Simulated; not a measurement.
# OHBr, a composed functional: a self-consistent calculation at fixed positions

Program: an electronic-structure code (development build), plane waves with its own PAW datasets. The system is an isolated atom, molecule or cluster in a periodic box.

## Input

Lengths are in Å, energies in eV and positions fractional. Keys for the starting density, mixing and convergence are left out.

```yaml
crystal:
  lattice:
    - [13.740833, 0.0, 0.0]
    - [0.0, 13.740833, 0.0]
    - [0.0, 0.0, 13.740833]
  atoms:
    - { symbol: O, position: [0.5, 0.5, 0.5] }
    - { symbol: H, position: [0.559316372, 0.5, 0.541149578] }
    - { symbol: Br, position: [0.388799079, 0.5, 0.577143473] }
kpoints:
  mp_grid: { grid: [1, 1, 1], shift: [0.0, 0.0, 0.0] }
magnetization:
  spin_polarized: false
scf:
  occupations: { method: gaussian, width: 0.1067 }
  lower_state_search: "off"
hamiltonian:
  pseudopotentials: { kind: paw }
  xc: { exchange: r2scan, correlation: pbe }
basis:
  ecutwfc: 500
```

## Result

- Free energy: -3374.9320 eV per cell, -1124.9773 eV per atom (its zero depends on the PAW datasets)
- Energy extrapolated to zero smearing: -3374.9320 eV per cell
- Valence electrons: 14
- k-points at the start of the run: 1
- Spin: not polarised

Electrons near each atom are the smooth valence density's integral over a sphere (radii in Å: O 0.95, H 0.66, Br 1.40). The spheres may overlap, only waves up to 11 Å⁻¹ are summed, and the values aren't ionic charges.

| Atom | Electrons |
|---|---|
| O 1 | 5.76 |
| H 2 | 0.99 |
| Br 3 | 6.17 |

Long-wave Fourier components of the smooth valence density, as its integral over the cell times exp(-iG·r), in electrons:

| h k l | d, Å | Re | Im |
|---|---|---|---|
| 0 0 1 | 13.741 | -12.8 | 3.27 |
| 0 1 0 | 13.741 | -13.5 | 0.00 |
| 1 0 0 | 13.741 | -12.0 | -4.05 |
| 0 1 1 | 9.716 | 12.4 | -3.12 |
| 0 1 -1 | 9.716 | 12.4 | 3.12 |
| 1 0 1 | 9.716 | 12.9 | 0.95 |
| 1 0 -1 | 9.716 | 9.20 | 5.87 |
| 1 1 0 | 9.716 | 11.6 | 3.85 |
| 1 -1 0 | 9.716 | 11.6 | 3.85 |
| 1 1 1 | 7.933 | -12.5 | -0.90 |
| 1 1 -1 | 7.933 | -8.96 | -5.60 |
| 1 -1 1 | 7.933 | -12.5 | -0.90 |
| 1 -1 -1 | 7.933 | -8.96 | -5.60 |
| 0 0 2 | 6.870 | 9.75 | -5.10 |

This state isn't known to be the ground state.
